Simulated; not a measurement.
# O4Ta4N4, r2SCAN: a self-consistent calculation at fixed positions

Program: an electronic-structure code (development build), plane waves with its own PAW datasets. The cell is strained, with displaced atoms. It was generated, and needn't be a real material.

## Input

Lengths are in Å, energies in eV and positions fractional. Keys for the starting density, mixing and convergence are left out.

```yaml
crystal:
  lattice:
    - [4.948392, 0.055319, -0.022806]
    - [0.055984, 5.121752, -0.005136]
    - [-0.901129, -0.015024, 5.13604]
  atoms:
    - { symbol: O, position: [0.061836, 0.35516, 0.353528] }
    - { symbol: O, position: [0.903232, 0.815851, 0.144848] }
    - { symbol: O, position: [0.939627, 0.684467, 0.648499] }
    - { symbol: O, position: [0.063546, 0.171737, 0.85483] }
    - { symbol: Ta, position: [0.29156, 0.080898, 0.197264] }
    - { symbol: Ta, position: [0.703392, 0.558673, 0.288224] }
    - { symbol: Ta, position: [0.714206, 0.919766, 0.782022] }
    - { symbol: Ta, position: [0.314294, 0.445333, 0.712199] }
    - { symbol: "N", position: [0.466609, 0.743544, 0.489914] }
    - { symbol: "N", position: [0.588581, 0.235681, 0.033006] }
    - { symbol: "N", position: [0.566643, 0.261929, 0.513138] }
    - { symbol: "N", position: [0.428561, 0.747405, 0.98689] }
kpoints:
  mp_grid: { grid: [4, 4, 4], shift: [0.0, 0.5, 0.5] }
magnetization:
  spin_polarized: false
scf:
  occupations: { method: fermi_dirac }
  lower_state_search: "off"
hamiltonian:
  pseudopotentials: { kind: paw }
  xc: r2scan
basis:
  ecutwfc: 500
```

## Result

- Free energy: -43604.5143 eV per cell, -3633.7095 eV per atom (its zero depends on the PAW datasets)
- Energy extrapolated to zero smearing: -43604.5143 eV per cell
- Valence electrons: 96
- k-points at the start of the run: 32
- Spin: not polarised

Electrons near each atom are the smooth valence density's integral over a sphere (radii in Å: O 0.95, Ta 1.40, N 1.02). The spheres may overlap, only waves up to 11 Å⁻¹ are summed, and the values aren't ionic charges.

| Atom | Electrons |
|---|---|
| O 1 | 5.85 |
| O 2 | 5.87 |
| O 3 | 5.90 |
| O 4 | 5.82 |
| Ta 5 | 11.48 |
| Ta 6 | 12.02 |
| Ta 7 | 11.87 |
| Ta 8 | 11.53 |
| N 9 | 5.23 |
| N 10 | 5.10 |
| N 11 | 5.15 |
| N 12 | 5.11 |

Long-wave Fourier components of the smooth valence density, as its integral over the cell times exp(-iG·r), in electrons:

| h k l | d, Å | Re | Im |
|---|---|---|---|
| 0 0 1 | 5.132 | 0.56 | -0.09 |
| 0 1 0 | 5.121 | -2.21 | 1.13 |
| 1 0 0 | 4.869 | -7.74 | 2.73 |
| 1 0 -1 | 3.894 | -0.19 | -1.12 |
| 0 1 -1 | 3.628 | 15.7 | -1.91 |
| 0 1 1 | 3.622 | 11.2 | 0.58 |
| 1 1 0 | 3.567 | -12.3 | 0.83 |
| 1 -1 0 | 3.491 | 14.1 | 0.48 |
| 1 0 1 | 3.256 | 1.48 | -0.58 |
| 1 1 -1 | 3.127 | 21.5 | -3.27 |
| 1 -1 -1 | 3.072 | 21.8 | -1.64 |
| 1 1 1 | 2.764 | -14.3 | 1.44 |
| 1 -1 1 | 2.731 | -14.4 | 1.31 |
| 0 0 2 | 2.566 | -10.9 | -1.99 |

This state isn't known to be the ground state.
